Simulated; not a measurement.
# ClS2Rb, PBE: a self-consistent calculation at fixed positions

Program: an electronic-structure code (development build), plane waves with its own PAW datasets. The cell is a known structure type with other elements put in, then strained and with its atoms displaced. It was generated, and needn't be a real material.

## Input

Lengths are in Å, energies in eV and positions fractional. Keys for the starting density, mixing and convergence are left out.

```yaml
crystal:
  lattice:
    - [1.919428, 3.415499, -0.036966]
    - [-2.015113, 3.470743, -0.024109]
    - [0.007501, -2.362317, 7.600583]
  atoms:
    - { symbol: Cl, position: [0.459556, 0.567333, 0.546816] }
    - { symbol: S, position: [0.233513, 0.224645, 0.698644] }
    - { symbol: S, position: [0.746161, 0.786456, 0.333955] }
    - { symbol: Rb, position: [0.973861, 0.950617, 0.005512] }
kpoints:
  mp_grid: { grid: [5, 5, 3], shift: [0.0, 0.5, 0.0] }
magnetization:
  spin_polarized: false
scf:
  occupations: { method: fermi_dirac }
  lower_state_search: "off"
hamiltonian:
  pseudopotentials: { kind: paw }
  xc: pbe
basis:
  ecutwfc: 420
```

## Result

- Free energy: -6148.9996 eV per cell, -1537.2499 eV per atom (its zero depends on the PAW datasets)
- Energy extrapolated to zero smearing: -6148.9170 eV per cell
- Valence electrons: 28
- k-points at the start of the run: 38
- Spin: not polarised

Electrons near each atom are the smooth valence density's integral over a sphere (radii in Å: Cl 1.28, S 1.32, Rb 1.40). The spheres may overlap, only waves up to 11 Å⁻¹ are summed, and the values aren't ionic charges.

| Atom | Electrons |
|---|---|
| Cl 1 | 5.99 |
| S 2 | 5.09 |
| S 3 | 4.99 |
| Rb 4 | 7.49 |

Long-wave Fourier components of the smooth valence density, as its integral over the cell times exp(-iG·r), in electrons:

| h k l | d, Å | Re | Im |
|---|---|---|---|
| 0 0 1 | 7.579 | -2.67 | 1.92 |
| 0 0 2 | 3.790 | 4.21 | -1.78 |
| 0 1 0 | 3.416 | 2.23 | 2.98 |
| 1 1 -1 | 3.412 | 1.48 | 2.02 |
| 1 0 0 | 3.331 | 1.16 | -0.11 |
| 0 1 -1 | 3.310 | 2.30 | 0.69 |
| 1 1 0 | 3.278 | 2.04 | 1.32 |
| 1 0 -1 | 3.248 | 2.32 | 1.95 |
| 1 1 -2 | 2.968 | 10.6 | 4.46 |
| 0 1 1 | 2.950 | 10.6 | -1.58 |
| 1 0 1 | 2.883 | 11.4 | 0.16 |
| 0 1 -2 | 2.756 | 3.05 | 1.31 |
| 1 0 -2 | 2.729 | 4.56 | -0.53 |
| 1 1 1 | 2.721 | 3.24 | 2.66 |

This state isn't known to be the ground state.
